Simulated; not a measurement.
# Nd2Cu2Si2, PBE: a self-consistent calculation at fixed positions

Program: an electronic-structure code (development build), plane waves with its own PAW datasets. The cell matches entry 1542215 of the Crystallography Open Database, at 0.976 times its volume per atom.

## Input

Lengths are in Å, energies in eV and positions fractional. Keys for the starting density, mixing and convergence are left out.

```yaml
crystal:
  lattice:
    - [4.175953, 0.0, 0.0]
    - [-2.087976, 3.616484, 0.0]
    - [0.0, 0.0, 7.758741]
  atoms:
    - { symbol: Nd, position: [0.0, 0.0, 0.0] }
    - { symbol: Nd, position: [0.0, 0.0, 0.5] }
    - { symbol: Cu, position: [0.3333, 0.6667, 0.25] }
    - { symbol: Cu, position: [0.6666, 0.3333, 0.75] }
    - { symbol: Si, position: [0.3333, 0.6667, 0.75] }
    - { symbol: Si, position: [0.6666, 0.3333, 0.25] }
kpoints:
  mp_grid: { grid: [5, 5, 3], shift: [0.0, 0.0, 0.0] }
magnetization:
  spin_polarized: false
scf:
  occupations: { method: fermi_dirac }
  lower_state_search: "off"
hamiltonian:
  pseudopotentials: { kind: paw }
  xc: pbe
basis:
  ecutwfc: 420
```

## Result

- Free energy: -29184.3687 eV per cell, -4864.0614 eV per atom (its zero depends on the PAW datasets)
- Energy extrapolated to zero smearing: -29183.7605 eV per cell
- Valence electrons: 74
- k-points at the start of the run: 18
- Spin: not polarised

Electrons near each atom are the smooth valence density's integral over a sphere (radii in Å: Nd 1.40, Cu 1.40, Si 1.40). The spheres may overlap, only waves up to 11 Å⁻¹ are summed, and the values aren't ionic charges.

| Atom | Electrons |
|---|---|
| Nd 1 | 11.54 |
| Nd 2 | 11.54 |
| Cu 3 | 18.75 |
| Cu 4 | 18.75 |
| Si 5 | 3.45 |
| Si 6 | 3.45 |

Long-wave Fourier components of the smooth valence density, as its integral over the cell times exp(-iG·r), in electrons:

| h k l | d, Å | Re | Im |
|---|---|---|---|
| 0 0 2 | 3.879 | -18.8 | 0.00 |
| 0 1 0 | 3.616 | -1.37 | 0.00 |
| 1 -1 0 | 3.616 | -1.38 | -0.01 |
| 1 0 0 | 3.616 | -1.38 | -0.01 |
| 0 1 1 | 3.278 | 23.7 | 0.00 |
| 0 1 -1 | 3.278 | -23.7 | 0.00 |
| 1 0 1 | 3.278 | -23.7 | -0.01 |
| 1 0 -1 | 3.278 | 23.7 | 0.01 |
| 1 -1 1 | 3.278 | 23.7 | 0.01 |
| 1 -1 -1 | 3.278 | -23.7 | -0.01 |
| 0 1 2 | 2.645 | 25.2 | 0.00 |
| 0 1 -2 | 2.645 | 25.2 | 0.00 |
| 1 0 2 | 2.645 | 25.2 | 0.00 |
| 1 0 -2 | 2.645 | 25.2 | 0.00 |

This state isn't known to be the ground state.
